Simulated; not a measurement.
# Ge4Fe6Li, PBE: a self-consistent calculation at fixed positions

Program: an electronic-structure code (development build), plane waves with its own PAW datasets. The cell matches entry 7221261 of the Crystallography Open Database, at 1.003 times its volume per atom.

## Input

Lengths are in Å, energies in eV and positions fractional. Keys for the starting density, mixing and convergence are left out.

```yaml
crystal:
  lattice:
    - [0.0, 5.050462, 0.0]
    - [4.374231, -2.525231, 0.0]
    - [2.91259, 0.0, -6.560265]
  atoms:
    - { symbol: Ge, position: [0.333, 0.666, 0.5] }
    - { symbol: Ge, position: [0.667, 0.334, 0.5] }
    - { symbol: Ge, position: [0.126, 0.252, 0.878] }
    - { symbol: Ge, position: [0.874, 0.748, 0.122] }
    - { symbol: Fe, position: [0.401, 0.802, 0.191] }
    - { symbol: Fe, position: [0.599, 0.198, 0.809] }
    - { symbol: Li, position: [0.0, 0.0, 0.5] }
    - { symbol: Fe, position: [0.605, 0.71, 0.81] }
    - { symbol: Fe, position: [0.895, 0.29, 0.19] }
    - { symbol: Fe, position: [0.395, 0.29, 0.19] }
    - { symbol: Fe, position: [0.105, 0.71, 0.81] }
kpoints:
  mp_grid: { grid: [4, 5, 3], shift: [0.0, 0.5, 0.5] }
magnetization:
  spin_polarized: false
scf:
  occupations: { method: fermi_dirac }
  lower_state_search: "off"
hamiltonian:
  pseudopotentials: { kind: paw }
  xc: pbe
basis:
  ecutwfc: 420
```

## Result

- Free energy: -44260.6076 eV per cell, -4023.6916 eV per atom (its zero depends on the PAW datasets)
- Energy extrapolated to zero smearing: -44260.2159 eV per cell
- Valence electrons: 155
- k-points at the start of the run: 31
- Spin: not polarised

Electrons near each atom are the smooth valence density's integral over a sphere (radii in Å: Ge 1.40, Fe 1.40, Li 1.40). The spheres may overlap, only waves up to 11 Å⁻¹ are summed, and the values aren't ionic charges.

| Atom | Electrons |
|---|---|
| Ge 1 | 13.27 |
| Ge 2 | 13.27 |
| Ge 3 | 13.64 |
| Ge 4 | 13.64 |
| Fe 5 | 16.12 |
| Fe 6 | 16.12 |
| Li 7 | 3.16 |
| Fe 8 | 15.93 |
| Fe 9 | 15.93 |
| Fe 10 | 15.93 |
| Fe 11 | 15.93 |

Long-wave Fourier components of the smooth valence density, as the integral over the cell of the density times exp(-iG·r), in electrons:

| h k l | d, Å | Re | Im |
|---|---|---|---|
| 0 0 1 | 6.560 | 22.8 | 0.00 |
| 1 0 0 | 4.270 | -14.9 | 0.00 |
| 1 -1 0 | 4.270 | -14.9 | 0.00 |
| 0 1 1 | 4.269 | -1.73 | 0.00 |
| 0 1 0 | 3.998 | -14.0 | 0.00 |
| 1 0 1 | 3.997 | 9.01 | 0.00 |
| 1 -1 -1 | 3.997 | 9.01 | 0.00 |
| 0 0 2 | 3.280 | -30.0 | 0.00 |
| 1 0 -1 | 3.269 | 14.4 | 0.00 |
| 1 -1 1 | 3.269 | 14.4 | 0.00 |
| 0 1 2 | 3.268 | -1.44 | 0.00 |
| 0 1 -1 | 2.927 | 13.4 | 0.00 |
| 1 0 2 | 2.925 | 11.4 | 0.00 |
| 1 -1 -2 | 2.925 | 11.4 | 0.00 |

This state isn't known to be the ground state. Spin polarisation was switched off, and a magnetic state may lie much lower.
